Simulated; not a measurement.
# Bi4La2Au2, r2SCAN: a self-consistent calculation at fixed positions

Program: an electronic-structure code (development build), plane waves with its own PAW datasets. The cell matches entry 1561799 of the Crystallography Open Database, at 0.971 times its volume per atom.

## Input

Lengths are in Å, energies in eV and positions fractional. Keys for the starting density, mixing and convergence are left out.

```yaml
crystal:
  lattice:
    - [4.577845, 0.0, 0.0]
    - [0.0, 4.577845, 0.0]
    - [0.0, 0.0, 9.83895]
  atoms:
    - { symbol: Bi, position: [0.25, 0.25, 0.818] }
    - { symbol: Bi, position: [0.75, 0.75, 0.182] }
    - { symbol: La, position: [0.75, 0.75, 0.7622] }
    - { symbol: La, position: [0.25, 0.25, 0.2378] }
    - { symbol: Bi, position: [0.75, 0.25, 0.5] }
    - { symbol: Bi, position: [0.25, 0.75, 0.5] }
    - { symbol: Au, position: [0.75, 0.25, 0.0] }
    - { symbol: Au, position: [0.25, 0.75, 0.0] }
kpoints:
  mp_grid: { grid: [4, 4, 2], shift: [0.5, 0.5, 0.5] }
magnetization:
  spin_polarized: false
scf:
  occupations: { method: fermi_dirac }
  lower_state_search: "off"
hamiltonian:
  pseudopotentials: { kind: paw }
  xc: r2scan
basis:
  ecutwfc: 500
```

## Result

- Free energy: -88505.9578 eV per cell, -11063.2447 eV per atom (its zero depends on the PAW datasets)
- Energy extrapolated to zero smearing: -88505.8980 eV per cell
- Valence electrons: 120
- k-points at the start of the run: 3
- Spin: not polarised

Electrons near each atom are the smooth valence density's integral over a sphere (radii in Å: Bi 1.40, La 1.40, Au 1.40). The spheres may overlap, only waves up to 11 Å⁻¹ are summed, and the values aren't ionic charges.

| Atom | Electrons |
|---|---|
| Bi 1 | 13.02 |
| Bi 2 | 13.02 |
| La 3 | 8.24 |
| La 4 | 8.24 |
| Bi 5 | 12.93 |
| Bi 6 | 12.93 |
| Au 7 | 17.95 |
| Au 8 | 17.95 |

Long-wave Fourier components of the smooth valence density, as its integral over the cell times exp(-iG·r), in electrons:

| h k l | d, Å | Re | Im |
|---|---|---|---|
| 0 0 1 | 9.839 | 21.3 | 0.00 |
| 0 0 2 | 4.920 | 25.1 | 0.00 |
| 0 1 1 | 4.151 | 6.77 | 0.00 |
| 0 1 -1 | 4.151 | -6.77 | 0.00 |
| 1 0 1 | 4.151 | 6.77 | 0.00 |
| 1 0 -1 | 4.151 | -6.77 | 0.00 |
| 0 1 2 | 3.351 | 11.9 | 0.00 |
| 0 1 -2 | 3.351 | -11.9 | 0.00 |
| 1 0 2 | 3.351 | 11.9 | 0.00 |
| 1 0 -2 | 3.351 | -11.9 | 0.00 |
| 0 0 3 | 3.280 | -10.7 | 0.00 |
| 1 1 0 | 3.237 | 16.2 | 0.00 |
| 1 -1 0 | 3.237 | -16.2 | 0.00 |
| 1 1 1 | 3.075 | 0.40 | 0.00 |

This state isn't known to be the ground state.
